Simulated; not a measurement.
# Li9Sn4, r2SCAN: a self-consistent calculation at fixed positions

Program: an electronic-structure code (development build), plane waves with its own PAW datasets. The cell is a known structure type with other elements put in, at an estimated volume. It was generated, and needn't be a real material.

## Input

Lengths are in Å, energies in eV and positions fractional. Keys for the starting density, mixing and convergence are left out.

```yaml
crystal:
  lattice:
    - [0.0, 4.868002, 0.0]
    - [-8.580465, -2.434001, 5.597088]
    - [1.783084, 0.0, 5.597088]
  atoms:
    - { symbol: Li, position: [0.7674, 0.5348, 0.8432] }
    - { symbol: Li, position: [0.2326, 0.4652, 0.1568] }
    - { symbol: Sn, position: [0.8495, 0.699, 0.214] }
    - { symbol: Sn, position: [0.1505, 0.301, 0.786] }
    - { symbol: Li, position: [0.9137, 0.8274, 0.6416] }
    - { symbol: Li, position: [0.0863, 0.1726, 0.3584] }
    - { symbol: Li, position: [0.5436, 0.0872, 0.6738] }
    - { symbol: Li, position: [0.4564, 0.9128, 0.3262] }
    - { symbol: Sn, position: [0.6147, 0.2294, 0.0642] }
    - { symbol: Sn, position: [0.3853, 0.7706, 0.9358] }
    - { symbol: Li, position: [0.692, 0.384, 0.472] }
    - { symbol: Li, position: [0.308, 0.616, 0.528] }
    - { symbol: Li, position: [0.0, 0.0, 0.0] }
kpoints:
  mp_grid: { grid: [4, 2, 3], shift: [0.5, 0.0, 0.0] }
magnetization:
  spin_polarized: false
scf:
  occupations: { method: gaussian, width: 0.2989 }
  lower_state_search: "off"
hamiltonian:
  pseudopotentials: { kind: paw }
  xc: r2scan
basis:
  ecutwfc: 500
```

## Result

- Free energy: -26004.1437 eV per cell, -2000.3187 eV per atom (its zero depends on the PAW datasets)
- Energy extrapolated to zero smearing: -26004.0252 eV per cell
- Valence electrons: 83
- k-points at the start of the run: 12
- Spin: not polarised

Electrons near each atom are the smooth valence density's integral over a sphere (radii in Å: Li 1.40, Sn 1.40). The spheres may overlap, only waves up to 11 Å⁻¹ are summed, and the values aren't ionic charges.

| Atom | Electrons |
|---|---|
| Li 1 | 2.44 |
| Li 2 | 2.44 |
| Sn 3 | 12.25 |
| Sn 4 | 12.25 |
| Li 5 | 2.51 |
| Li 6 | 2.51 |
| Li 7 | 2.44 |
| Li 8 | 2.44 |
| Sn 9 | 12.25 |
| Sn 10 | 12.25 |
| Li 11 | 2.49 |
| Li 12 | 2.49 |
| Li 13 | 2.46 |

Long-wave Fourier components of the smooth valence density, as its integral over the cell times exp(-iG·r), in electrons:

| h k l | d, Å | Re | Im |
|---|---|---|---|
| 0 1 0 | 9.875 | -4.33 | 0.00 |
| 0 0 1 | 5.662 | 21.9 | 0.00 |
| 0 1 1 | 5.597 | 11.2 | 0.00 |
| 0 2 0 | 4.937 | -32.9 | 0.00 |
| 1 0 0 | 4.726 | -2.98 | 0.00 |
| 1 -1 0 | 4.726 | -2.97 | 0.00 |
| 0 1 -1 | 4.429 | -7.97 | 0.00 |
| 0 2 1 | 4.337 | -29.4 | 0.00 |
| 1 1 0 | 3.914 | -6.51 | 0.00 |
| 1 -2 0 | 3.914 | -6.51 | 0.00 |
| 1 0 1 | 3.748 | 7.58 | 0.00 |
| 1 -1 -1 | 3.748 | 7.57 | 0.00 |
| 1 0 -1 | 3.520 | -21.9 | 0.00 |
| 1 -1 1 | 3.520 | -21.8 | 0.00 |

This state isn't known to be the ground state.
